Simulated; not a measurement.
# GdHg, PBE: a self-consistent calculation at fixed positions

Program: an electronic-structure code (development build), plane waves with its own PAW datasets. The cell is a known structure type with other elements put in, at an estimated volume. It was generated, and needn't be a real material.

## Input

Lengths are in Å, energies in eV and positions fractional. Keys for the starting density, mixing and convergence are left out.

```yaml
crystal:
  lattice:
    - [3.681164, 0.0, 0.0]
    - [0.0, 3.681164, 0.0]
    - [0.0, 0.0, 3.681164]
  atoms:
    - { symbol: Gd, position: [0.5, 0.5, 0.5] }
    - { symbol: Hg, position: [0.0, 0.0, 0.0] }
kpoints:
  mp_grid: { grid: [5, 5, 5], shift: [0.0, 0.0, 0.0] }
magnetization:
  spin_polarized: false
scf:
  occupations: { method: fermi_dirac, width: 0.0537 }
  lower_state_search: "off"
hamiltonian:
  pseudopotentials: { kind: paw }
  xc: pbe
basis:
  ecutwfc: 420
```

## Result

- Free energy: -23139.4889 eV per cell, -11569.7444 eV per atom (its zero depends on the PAW datasets)
- Energy extrapolated to zero smearing: -23139.3537 eV per cell
- Valence electrons: 38
- k-points at the start of the run: 10
- Spin: not polarised

Electrons near each atom are the smooth valence density's integral over a sphere (radii in Å: Gd 1.40, Hg 1.40). The spheres may overlap, only waves up to 11 Å⁻¹ are summed, and the values aren't ionic charges.

| Atom | Electrons |
|---|---|
| Gd 1 | 15.87 |
| Hg 2 | 18.71 |

Long-wave Fourier components of the smooth valence density, as its integral over the cell times exp(-iG·r), in electrons:

| h k l | d, Å | Re | Im |
|---|---|---|---|
| 0 0 1 | 3.681 | 2.24 | 0.00 |
| 0 1 0 | 3.681 | 2.24 | 0.00 |
| 1 0 0 | 3.681 | 2.24 | 0.00 |
| 0 1 1 | 2.603 | 20.1 | 0.00 |
| 0 1 -1 | 2.603 | 20.1 | 0.00 |
| 1 0 1 | 2.603 | 20.1 | 0.00 |
| 1 0 -1 | 2.603 | 20.1 | 0.00 |
| 1 1 0 | 2.603 | 20.1 | 0.00 |
| 1 -1 0 | 2.603 | 20.1 | 0.00 |
| 1 1 1 | 2.125 | 1.06 | 0.00 |
| 1 1 -1 | 2.125 | 1.06 | 0.00 |
| 1 -1 1 | 2.125 | 1.06 | 0.00 |
| 1 -1 -1 | 2.125 | 1.06 | 0.00 |
| 0 0 2 | 1.841 | 12.5 | 0.00 |

A later search on this cell and these settings reached a state 2.0 meV per atom lower, so the state above isn't the ground state.
